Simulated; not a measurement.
# La2Se4V2O2, r2SCAN +U: a self-consistent calculation at fixed positions

Program: an electronic-structure code (development build), plane waves with its own PAW datasets. The cell is a slab in vacuum. It was generated, and needn't be a real material.

## Input

Lengths are in Å, energies in eV and positions fractional. Keys for the starting density, mixing and convergence are left out.

```yaml
crystal:
  lattice:
    - [3.769357, 0.0, 0.0]
    - [2.020039, 9.95219, 0.0]
    - [0.0, 0.0, 21.31952435]
  atoms:
    - { symbol: La, position: [0.455311, 0.499911, 0.60130443] }
    - { symbol: La, position: [0.11958, 0.108506, 0.45875438] }
    - { symbol: Se, position: [0.87173, 0.636107, 0.50727102] }
    - { symbol: Se, position: [0.760208, 0.939675, 0.56077224] }
    - { symbol: Se, position: [0.107591, 0.24227, 0.59233522] }
    - { symbol: Se, position: [0.518882, 0.359059, 0.4711026] }
    - { symbol: V, position: [0.285901, 0.79711, 0.52521088] }
    - { symbol: V, position: [0.943527, 0.459554, 0.41662965] }
    - { symbol: O, position: [0.258695, 0.866666, 0.44501694] }
    - { symbol: O, position: [0.669436, 0.02187, 0.39869557] }
kpoints:
  mp_grid: { grid: [5, 2, 1], shift: [0.5, 0.0, 0.0] }
magnetization:
  spin_polarized: false
scf:
  occupations: { method: fermi_dirac, width: 0.0299 }
  lower_state_search: "off"
hamiltonian:
  pseudopotentials: { kind: paw }
  xc: r2scan
  hubbard:
    projectors: all-electron-ortho-atomic
    sites: [{ species: V, l: d, u_eff: 1.6 }]
efield:
  axis: 3
  dipole_correction: true
basis:
  ecutwfc: 500
```

## Result

- Free energy: -41413.0371 eV per cell, -4141.3037 eV per atom (its zero depends on the PAW datasets)
- Energy extrapolated to zero smearing: -41413.0290 eV per cell
- Valence electrons: 124
- k-points at the start of the run: 6
- Spin: not polarised

Electrons near each atom are the smooth valence density's integral over a sphere (radii in Å: La 1.40, Se 1.40, V 1.40, O 0.95). The spheres may overlap, only waves up to 11 Å⁻¹ are summed, and the values aren't ionic charges.

| Atom | Electrons |
|---|---|
| La 1 | 8.19 |
| La 2 | 8.21 |
| Se 3 | 15.23 |
| Se 4 | 15.11 |
| Se 5 | 14.91 |
| Se 6 | 15.23 |
| V 7 | 12.51 |
| V 8 | 11.91 |
| O 9 | 5.50 |
| O 10 | 5.48 |

Eigenvalues of the Hubbard occupation matrices (for one spin):

- V 7 3d: 0.22 0.35 0.36 0.41 0.46
- V 8 3d: 0.07 0.08 0.17 0.65 0.92

Long-wave Fourier components of the smooth valence density, as its integral over the cell times exp(-iG·r), in electrons:

| h k l | d, Å | Re | Im |
|---|---|---|---|
| 0 0 1 | 21.320 | -113 | 6.04 |
| 0 0 2 | 10.660 | 83.1 | -9.08 |
| 0 1 0 | 9.952 | -4.93 | -4.08 |
| 0 1 1 | 9.018 | 4.24 | 2.29 |
| 0 1 -1 | 9.018 | 4.34 | 0.23 |
| 0 1 2 | 7.275 | -1.10 | 2.29 |
| 0 1 -2 | 7.275 | -4.82 | 9.51 |
| 0 0 3 | 7.106 | -45.8 | 7.94 |
| 0 1 3 | 5.783 | -3.96 | -6.29 |
| 0 1 -3 | 5.783 | 8.43 | -22.1 |
| 0 0 4 | 5.330 | 12.5 | -3.73 |
| 0 2 0 | 4.976 | 5.43 | 16.4 |
| 0 2 1 | 4.846 | -2.36 | -23.7 |
| 0 2 -1 | 4.846 | -4.39 | -6.32 |

This state isn't known to be the ground state.
